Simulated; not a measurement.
# SO2Yb2, r2SCAN: a self-consistent calculation at fixed positions

Program: an electronic-structure code (development build), plane waves with its own PAW datasets. The cell is a known structure type with other elements put in, then strained and with its atoms displaced. It was generated, and needn't be a real material.

## Input

Lengths are in Å, energies in eV and positions fractional. Keys for the starting density, mixing and convergence are left out.

```yaml
crystal:
  lattice:
    - [1.817679, 3.213205, 0.004588]
    - [-1.862516, 3.239092, -0.006636]
    - [0.019987, -0.002106, 6.631255]
  atoms:
    - { symbol: S, position: [0.959202, 0.087046, 0.991965] }
    - { symbol: O, position: [0.32616, 0.295706, 0.616619] }
    - { symbol: O, position: [0.643867, 0.712683, 0.389531] }
    - { symbol: Yb, position: [0.38127, 0.362739, 0.27074] }
    - { symbol: Yb, position: [0.72061, 0.594992, 0.681762] }
kpoints:
  mp_grid: { grid: [6, 6, 3], shift: [0.5, 0.5, 0.0] }
magnetization:
  spin_polarized: false
scf:
  occupations: { method: fermi_dirac }
  lower_state_search: standard
hamiltonian:
  pseudopotentials: { kind: paw }
  xc: r2scan
basis:
  ecutwfc: 500
```

## Result

- Free energy: -29662.8360 eV per cell, -5932.5672 eV per atom (its zero depends on the PAW datasets)
- Energy extrapolated to zero smearing: -29662.6411 eV per cell
- Valence electrons: 66
- k-points at the start of the run: 54
- Spin: not polarised

Electrons near each atom are the smooth valence density's integral over a sphere (radii in Å: S 1.32, O 0.95, Yb 1.40). The spheres may overlap, only waves up to 11 Å⁻¹ are summed, and the values aren't ionic charges.

| Atom | Electrons |
|---|---|
| S 1 | 5.41 |
| O 2 | 5.80 |
| O 3 | 5.82 |
| Yb 4 | 22.14 |
| Yb 5 | 22.53 |

Long-wave Fourier components of the smooth valence density, as the integral over the cell of the density times exp(-iG·r), in electrons:

| h k l | d, Å | Re | Im |
|---|---|---|---|
| 0 0 1 | 6.631 | -15.3 | -1.33 |
| 0 0 2 | 3.316 | -23.5 | -8.40 |
| 1 1 0 | 3.226 | -11.0 | 0.10 |
| 0 1 0 | 3.216 | -25.2 | -4.90 |
| 1 0 0 | 3.177 | -17.9 | 5.39 |
| 1 1 -1 | 2.901 | -15.3 | 9.22 |
| 1 1 1 | 2.900 | 34.7 | -1.81 |
| 0 1 -1 | 2.900 | 25.4 | -1.85 |
| 0 1 1 | 2.887 | -3.75 | -5.46 |
| 1 0 1 | 2.871 | -11.3 | 5.28 |
| 1 0 -1 | 2.860 | 28.8 | -13.6 |
| 0 1 -2 | 2.315 | 15.4 | -1.95 |
| 1 1 -2 | 2.313 | 12.2 | -10.1 |
| 1 1 2 | 2.312 | -2.80 | -1.13 |

This state isn't known to be the ground state.
